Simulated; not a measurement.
# Rh4Mn4Pr4, a composed functional: a self-consistent calculation at fixed positions

Program: an electronic-structure code (development build), plane waves with its own PAW datasets. The cell is a known structure type with other elements put in, at an estimated volume. It was generated, and needn't be a real material.

## Input

Lengths are in Å, energies in eV and positions fractional. Keys for the starting density, mixing and convergence are left out.

```yaml
crystal:
  lattice:
    - [7.16456281, 0.0, 0.0]
    - [0.0, 4.13003373, 0.0]
    - [0.0, 0.0, 8.63248348]
  atoms:
    - { symbol: Rh, position: [0.2516, 0.25, 0.3715] }
    - { symbol: Rh, position: [0.2484, 0.75, 0.8715] }
    - { symbol: Rh, position: [0.7516, 0.25, 0.1285] }
    - { symbol: Rh, position: [0.7484, 0.75, 0.6285] }
    - { symbol: Mn, position: [0.1349, 0.25, 0.0564] }
    - { symbol: Mn, position: [0.3651, 0.75, 0.5564] }
    - { symbol: Mn, position: [0.6349, 0.25, 0.4436] }
    - { symbol: Mn, position: [0.8651, 0.75, 0.9436] }
    - { symbol: Pr, position: [0.0366, 0.25, 0.6788] }
    - { symbol: Pr, position: [0.4634, 0.75, 0.1788] }
    - { symbol: Pr, position: [0.5366, 0.25, 0.8212] }
    - { symbol: Pr, position: [0.9634, 0.75, 0.3212] }
kpoints:
  mp_grid: { grid: [3, 4, 2], shift: [0.0, 0.5, 0.5] }
magnetization:
  spin_polarized: false
scf:
  occupations: { method: fermi_dirac }
  lower_state_search: "off"
hamiltonian:
  pseudopotentials: { kind: paw }
  xc: { exchange: { b88: 0.13, rpw86: 0.87 }, correlation: pbe }
basis:
  ecutwfc: 420
```

## Result

- Free energy: -69409.7829 eV per cell, -5784.1486 eV per atom (its zero depends on the PAW datasets)
- Energy extrapolated to zero smearing: -69408.7478 eV per cell
- Valence electrons: 180
- k-points at the start of the run: 4
- Spin: not polarised

Electrons near each atom are the smooth valence density's integral over a sphere (radii in Å: Rh 1.40, Mn 1.40, Pr 1.40). The spheres may overlap, only waves up to 11 Å⁻¹ are summed, and the values aren't ionic charges.

| Atom | Electrons |
|---|---|
| Rh 1 | 16.19 |
| Rh 2 | 16.19 |
| Rh 3 | 16.19 |
| Rh 4 | 16.19 |
| Mn 5 | 14.18 |
| Mn 6 | 14.18 |
| Mn 7 | 14.18 |
| Mn 8 | 14.18 |
| Pr 9 | 10.43 |
| Pr 10 | 10.43 |
| Pr 11 | 10.43 |
| Pr 12 | 10.43 |

Long-wave Fourier components of the smooth valence density, as its integral over the cell times exp(-iG·r), in electrons:

| h k l | d, Å | Re | Im |
|---|---|---|---|
| 1 0 1 | 5.513 | 16.9 | 0.00 |
| 1 0 -1 | 5.513 | 16.9 | 0.00 |
| 0 0 2 | 4.316 | 14.4 | 0.00 |
| 0 1 1 | 3.726 | -26.2 | 0.00 |
| 0 1 -1 | 3.726 | 26.2 | 0.00 |
| 1 0 2 | 3.697 | 21.9 | 0.00 |
| 1 0 -2 | 3.697 | -21.9 | 0.00 |
| 2 0 0 | 3.582 | -29.6 | 0.00 |
| 2 0 1 | 3.309 | -4.42 | 0.00 |
| 2 0 -1 | 3.309 | 4.42 | 0.00 |
| 1 1 1 | 3.305 | 3.53 | 0.00 |
| 1 1 -1 | 3.305 | 3.53 | 0.00 |
| 1 -1 1 | 3.305 | -3.53 | 0.00 |
| 1 -1 -1 | 3.305 | -3.53 | 0.00 |

This state isn't known to be the ground state.
